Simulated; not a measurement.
# Ga2Sn4, a composed functional: a self-consistent calculation at fixed positions

Program: an electronic-structure code (development build), plane waves with its own PAW datasets. The cell is a known structure type with other elements put in, at an estimated volume. It was generated, and needn't be a real material.

## Input

Lengths are in Å, energies in eV and positions fractional. Keys for the starting density, mixing and convergence are left out.

```yaml
crystal:
  lattice:
    - [4.131765, 0.0, 0.0]
    - [2.065882, -8.124049, 0.0]
    - [0.0, 0.0, -4.093213]
  atoms:
    - { symbol: Ga, position: [0.106, 0.788, 0.75] }
    - { symbol: Ga, position: [0.894, 0.212, 0.25] }
    - { symbol: Sn, position: [0.75, 0.5, 0.75] }
    - { symbol: Sn, position: [0.25, 0.5, 0.25] }
    - { symbol: Sn, position: [0.441, 0.118, 0.75] }
    - { symbol: Sn, position: [0.559, 0.882, 0.25] }
kpoints:
  mp_grid: { grid: [3, 1, 3], shift: [0, 0, 0] }
magnetization:
  spin_polarized: false
scf:
  occupations: { method: cold, width: 0.0695 }
hamiltonian:
  pseudopotentials: { kind: paw }
  xc:
    exchange: pbe
    correlation: pbe
    exx: [{ coeff: 0.194, omega: 0.939 }, { coeff: 0.041 }]
basis:
  ecutwfc: 420
```

## Result

The hybrid ran on the mesh above. Its free energy and density were then corrected to a 5×3×5 mesh, by adding the change that a PBE run showed between the two meshes.

- Free energy: -31673.2869 eV per cell, -5278.8812 eV per atom (its zero depends on the PAW datasets)
- Valence electrons: 82
- k-points at the start of the run: 4
- Spin: not polarised

Electrons near each atom are the smooth valence density's integral over a sphere (radii in Å: Ga 1.40, Sn 1.40). The spheres may overlap, only waves up to 11 Å⁻¹ are summed, and the values aren't ionic charges.

| Atom | Electrons |
|---|---|
| Ga 1 | 11.83 |
| Ga 2 | 11.83 |
| Sn 3 | 12.32 |
| Sn 4 | 12.32 |
| Sn 5 | 12.28 |
| Sn 6 | 12.28 |

Long-wave Fourier components of the smooth valence density, as its integral over the cell times exp(-iG·r), in electrons:

| h k l | d, Å | Re | Im |
|---|---|---|---|
| 0 1 0 | 8.124 | -0.92 | 0.00 |
| 0 2 0 | 4.062 | 3.44 | 0.00 |
| 1 0 0 | 4.004 | -2.35 | 0.00 |
| 1 1 0 | 4.004 | -2.36 | 0.00 |
| 0 1 1 | 3.655 | -6.62 | 0.00 |
| 0 1 -1 | 3.655 | 6.62 | 0.00 |
| 1 2 0 | 3.285 | -15.7 | 0.00 |
| 1 -1 0 | 3.285 | -15.7 | 0.00 |
| 0 2 1 | 2.883 | 7.49 | 0.00 |
| 0 2 -1 | 2.883 | -7.49 | 0.00 |
| 1 0 1 | 2.862 | 0.97 | 0.00 |
| 1 0 -1 | 2.862 | -0.97 | 0.00 |
| 1 1 1 | 2.862 | -0.97 | 0.00 |
| 1 1 -1 | 2.862 | 0.97 | 0.00 |

This state isn't known to be the ground state.
